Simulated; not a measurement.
# Ru4Sb4, r2SCAN: a self-consistent calculation at fixed positions

Program: an electronic-structure code (development build), plane waves with its own PAW datasets. The cell is a known structure type with other elements put in, at an estimated volume. It was generated, and needn't be a real material.

## Input

Lengths are in Å, energies in eV and positions fractional. Keys for the starting density, mixing and convergence are left out.

```yaml
crystal:
  lattice:
    - [6.374833, 0.0, 0.0]
    - [0.0, 5.991316, 0.0]
    - [0.0, 0.0, 3.901603]
  atoms:
    - { symbol: Ru, position: [0.192, 0.01, 0.25] }
    - { symbol: Ru, position: [0.808, 0.99, 0.75] }
    - { symbol: Ru, position: [0.692, 0.49, 0.75] }
    - { symbol: Ru, position: [0.308, 0.51, 0.25] }
    - { symbol: Sb, position: [0.59, 0.195, 0.25] }
    - { symbol: Sb, position: [0.41, 0.805, 0.75] }
    - { symbol: Sb, position: [0.09, 0.305, 0.75] }
    - { symbol: Sb, position: [0.91, 0.695, 0.25] }
kpoints:
  mp_grid: { grid: [3, 3, 5], shift: [0.5, 0.0, 0.0] }
magnetization:
  spin_polarized: false
scf:
  occupations: { method: gaussian, width: 0.2263 }
  lower_state_search: "off"
hamiltonian:
  pseudopotentials: { kind: paw }
  xc: r2scan
basis:
  ecutwfc: 500
```

## Result

- Free energy: -49560.3810 eV per cell, -6195.0476 eV per atom (its zero depends on the PAW datasets)
- Energy extrapolated to zero smearing: -49560.2629 eV per cell
- Valence electrons: 124
- k-points at the start of the run: 12
- Spin: not polarised

Electrons near each atom are the smooth valence density's integral over a sphere (radii in Å: Ru 1.40, Sb 1.40). The spheres may overlap, only waves up to 11 Å⁻¹ are summed, and the values aren't ionic charges.

| Atom | Electrons |
|---|---|
| Ru 1 | 15.27 |
| Ru 2 | 15.27 |
| Ru 3 | 15.27 |
| Ru 4 | 15.27 |
| Sb 5 | 13.30 |
| Sb 6 | 13.30 |
| Sb 7 | 13.30 |
| Sb 8 | 13.30 |

Long-wave Fourier components of the smooth valence density, as its integral over the cell times exp(-iG·r), in electrons:

| h k l | d, Å | Re | Im |
|---|---|---|---|
| 1 1 0 | 4.366 | 4.83 | 0.00 |
| 1 -1 0 | 4.366 | 4.83 | 0.00 |
| 1 0 1 | 3.328 | -19.0 | 0.00 |
| 1 0 -1 | 3.328 | 19.0 | 0.00 |
| 2 0 0 | 3.187 | -14.7 | 0.00 |
| 0 2 0 | 2.996 | 11.3 | 0.00 |
| 1 1 1 | 2.909 | 26.6 | 0.00 |
| 1 1 -1 | 2.909 | -26.6 | 0.00 |
| 1 -1 1 | 2.909 | -26.6 | 0.00 |
| 1 -1 -1 | 2.909 | 26.6 | 0.00 |
| 2 1 0 | 2.814 | -30.0 | 0.00 |
| 2 -1 0 | 2.814 | 30.0 | 0.00 |
| 1 2 0 | 2.711 | 7.03 | 0.00 |
| 1 -2 0 | 2.711 | -7.03 | 0.00 |

This state isn't known to be the ground state.
